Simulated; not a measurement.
# Lu3Ag3Sn3, r2SCAN: a self-consistent calculation at fixed positions

Program: an electronic-structure code (development build), plane waves with its own PAW datasets. The cell is a known structure type with other elements put in, at an estimated volume. It was generated, and needn't be a real material.

## Input

Lengths are in Å, energies in eV and positions fractional. Keys for the starting density, mixing and convergence are left out.

```yaml
crystal:
  lattice:
    - [3.637136, 6.299702, 0.0]
    - [-3.637136, 6.299702, 0.0]
    - [0.0, 0.0, 4.456801]
  atoms:
    - { symbol: Lu, position: [0.5618, 0.4382, 0.5] }
    - { symbol: Lu, position: [0.4382, 0.0, 0.5] }
    - { symbol: Lu, position: [0.0, 0.5618, 0.5] }
    - { symbol: Ag, position: [0.2434, 0.7566, 0.0] }
    - { symbol: Ag, position: [0.7566, 0.0, 0.0] }
    - { symbol: Ag, position: [0.0, 0.2434, 0.0] }
    - { symbol: Sn, position: [0.6667, 0.6666, 0.0] }
    - { symbol: Sn, position: [0.3333, 0.3334, 0.0] }
    - { symbol: Sn, position: [0.0, 0.0, 0.5] }
kpoints:
  mp_grid: { grid: [3, 3, 4], shift: [0.0, 0.0, 0.0] }
magnetization:
  spin_polarized: false
scf:
  occupations: { method: methfessel_paxton, width: 0.0365 }
  lower_state_search: "off"
hamiltonian:
  pseudopotentials: { kind: paw }
  xc: r2scan
basis:
  ecutwfc: 500
```

## Result

- Free energy: -85163.6532 eV per cell, -9462.6281 eV per atom (its zero depends on the PAW datasets)
- Energy extrapolated to zero smearing: -85163.6525 eV per cell
- Valence electrons: 174
- k-points at the start of the run: 12
- Spin: not polarised

Electrons near each atom are the smooth valence density's integral over a sphere (radii in Å: Lu 1.40, Ag 1.40, Sn 1.40). The spheres may overlap, only waves up to 11 Å⁻¹ are summed, and the values aren't ionic charges.

| Atom | Electrons |
|---|---|
| Lu 1 | 22.78 |
| Lu 2 | 22.78 |
| Lu 3 | 22.78 |
| Ag 4 | 18.15 |
| Ag 5 | 18.15 |
| Ag 6 | 18.15 |
| Sn 7 | 12.51 |
| Sn 8 | 12.51 |
| Sn 9 | 12.39 |

Long-wave Fourier components of the smooth valence density, as the integral over the cell of the density times exp(-iG·r), in electrons:

| h k l | d, Å | Re | Im |
|---|---|---|---|
| 0 1 0 | 6.300 | -0.58 | 0.00 |
| 1 0 0 | 6.300 | -0.56 | 0.00 |
| 1 1 0 | 6.300 | -0.56 | 0.00 |
| 0 0 1 | 4.457 | -3.94 | 0.00 |
| 0 1 1 | 3.638 | 12.5 | 0.00 |
| 0 1 -1 | 3.638 | 12.5 | 0.00 |
| 1 0 1 | 3.638 | 12.5 | 0.00 |
| 1 0 -1 | 3.638 | 12.5 | 0.00 |
| 1 1 1 | 3.638 | 12.5 | 0.00 |
| 1 1 -1 | 3.638 | 12.5 | 0.00 |
| 1 -1 0 | 3.637 | -5.94 | -0.22 |
| 1 2 0 | 3.637 | -5.94 | -0.22 |
| 2 1 0 | 3.637 | -5.94 | 0.22 |
| 0 2 0 | 3.150 | 29.6 | 0.00 |

This state isn't known to be the ground state.
